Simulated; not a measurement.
# F4Sb2K2, PBE with spin-orbit coupling: a self-consistent calculation at fixed positions

Program: an electronic-structure code (development build), plane waves with its own PAW datasets. The cell is a known structure type with other elements put in, at an estimated volume. It was generated, and needn't be a real material.

## Input

Lengths are in Å, energies in eV and positions fractional. Keys for the starting density, mixing and convergence are left out.

```yaml
crystal:
  lattice:
    - [3.944067, 3.980353, 0.0]
    - [3.944067, -3.980353, 0.0]
    - [3.443988, 0.0, -4.936837]
  atoms:
    - { symbol: F, position: [0.538, 0.906, 0.726] }
    - { symbol: F, position: [0.094, 0.462, 0.774] }
    - { symbol: F, position: [0.462, 0.094, 0.274] }
    - { symbol: F, position: [0.906, 0.538, 0.226] }
    - { symbol: Sb, position: [0.1447, 0.8553, 0.75] }
    - { symbol: Sb, position: [0.8553, 0.1447, 0.25] }
    - { symbol: K, position: [0.6166, 0.3834, 0.75] }
    - { symbol: K, position: [0.3834, 0.6166, 0.25] }
kpoints:
  mp_grid: { grid: [4, 4, 4], shift: [0.5, 0.5, 0.0] }
magnetization:
  noncollinear: true
  spin_orbit: true
scf:
  occupations: { method: fermi_dirac }
hamiltonian:
  pseudopotentials: { kind: paw_fr }
  xc: pbe
basis:
  ecutwfc: 420
```

## Result

- Free energy: -19283.0957 eV per cell, -2410.3870 eV per atom (its zero depends on the PAW datasets)
- Energy extrapolated to zero smearing: -19283.0385 eV per cell
- Valence electrons: 76
- k-points at the start of the run: 22
- Spin: spinor wavefunctions, with every site's spin moment under 0.01 μB

Electrons near each atom are the smooth valence density's integral over a sphere (radii in Å: F 0.96, Sb 1.40, K 1.40). The spheres may overlap, only waves up to 11 Å⁻¹ are summed, and the values aren't ionic charges.

| Atom | Electrons |
|---|---|
| F 1 | 6.69 |
| F 2 | 6.69 |
| F 3 | 6.69 |
| F 4 | 6.69 |
| Sb 5 | 12.99 |
| Sb 6 | 12.99 |
| K 7 | 7.86 |
| K 8 | 7.86 |

Long-wave Fourier components of the smooth valence density, as its integral over the cell times exp(-iG·r), in electrons:

| h k l | d, Å | Re | Im |
|---|---|---|---|
| 0 1 0 | 5.021 | 2.75 | 0.00 |
| 1 0 0 | 5.021 | 2.75 | 0.00 |
| 0 1 1 | 4.721 | -16.7 | 0.00 |
| 1 0 1 | 4.721 | 16.7 | 0.00 |
| 1 -1 0 | 3.980 | -20.2 | 0.00 |
| 1 1 0 | 3.235 | 8.45 | 0.00 |
| 1 -1 1 | 3.099 | 11.5 | 0.00 |
| 1 -1 -1 | 3.099 | -11.5 | 0.00 |
| 1 1 2 | 2.931 | -9.75 | 0.00 |
| 0 1 -1 | 2.929 | 7.66 | 0.00 |
| 1 0 -1 | 2.929 | -7.66 | 0.00 |
| 0 2 1 | 2.794 | -39.1 | 0.00 |
| 2 0 1 | 2.794 | 39.1 | 0.00 |
| 0 1 2 | 2.751 | 0.87 | 0.00 |

This state isn't known to be the ground state.
